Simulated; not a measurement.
# K2SePd6, r2SCAN: a self-consistent calculation at fixed positions

Program: an electronic-structure code (development build), plane waves with its own PAW datasets. The cell is a known structure type with other elements put in, at an estimated volume. It was generated, and needn't be a real material.

## Input

Lengths are in Å, energies in eV and positions fractional. Keys for the starting density, mixing and convergence are left out.

```yaml
crystal:
  lattice:
    - [0.0, 4.420592, 4.420592]
    - [4.420592, 0.0, 4.420592]
    - [4.420592, 4.420592, 0.0]
  atoms:
    - { symbol: K, position: [0.25, 0.25, 0.25] }
    - { symbol: K, position: [0.75, 0.75, 0.75] }
    - { symbol: Se, position: [0.0, 0.0, 0.0] }
    - { symbol: Pd, position: [0.755, 0.245, 0.245] }
    - { symbol: Pd, position: [0.245, 0.755, 0.245] }
    - { symbol: Pd, position: [0.245, 0.755, 0.755] }
    - { symbol: Pd, position: [0.755, 0.245, 0.755] }
    - { symbol: Pd, position: [0.245, 0.245, 0.755] }
    - { symbol: Pd, position: [0.755, 0.755, 0.245] }
kpoints:
  mp_grid: { grid: [4, 4, 4], shift: [0.0, 0.0, 0.0] }
magnetization:
  spin_polarized: false
scf:
  occupations: { method: fermi_dirac }
  lower_state_search: "off"
hamiltonian:
  pseudopotentials: { kind: paw }
  xc: r2scan
basis:
  ecutwfc: 500
```

## Result

- Free energy: -50475.4660 eV per cell, -5608.3851 eV per atom (its zero depends on the PAW datasets)
- Energy extrapolated to zero smearing: -50475.3898 eV per cell
- Valence electrons: 142
- k-points at the start of the run: 8
- Spin: not polarised

Electrons near each atom are the smooth valence density's integral over a sphere (radii in Å: K 1.40, Se 1.40, Pd 1.40). The spheres may overlap, only waves up to 11 Å⁻¹ are summed, and the values aren't ionic charges.

| Atom | Electrons |
|---|---|
| K 1 | 7.96 |
| K 2 | 7.96 |
| Se 3 | 17.05 |
| Pd 4 | 17.39 |
| Pd 5 | 17.39 |
| Pd 6 | 17.39 |
| Pd 7 | 17.39 |
| Pd 8 | 17.39 |
| Pd 9 | 17.39 |

Long-wave Fourier components of the smooth valence density, as its integral over the cell times exp(-iG·r), in electrons:

| h k l | d, Å | Re | Im |
|---|---|---|---|
| 0 0 1 | 5.104 | 16.6 | 0.00 |
| 0 1 0 | 5.104 | 16.6 | 0.00 |
| 1 0 0 | 5.104 | 16.6 | 0.00 |
| 1 1 1 | 5.104 | 16.6 | 0.00 |
| 0 1 1 | 4.421 | 29.0 | 0.00 |
| 1 0 1 | 4.421 | 29.0 | 0.00 |
| 1 1 0 | 4.421 | 29.0 | 0.00 |
| 0 1 -1 | 3.126 | -2.50 | 0.00 |
| 1 0 -1 | 3.126 | -2.50 | 0.00 |
| 1 1 2 | 3.126 | -2.50 | 0.00 |
| 1 2 1 | 3.126 | -2.50 | 0.00 |
| 1 -1 0 | 3.126 | -2.50 | 0.00 |
| 2 1 1 | 3.126 | -2.50 | 0.00 |
| 0 1 2 | 2.666 | 9.25 | 0.00 |

This state isn't known to be the ground state.
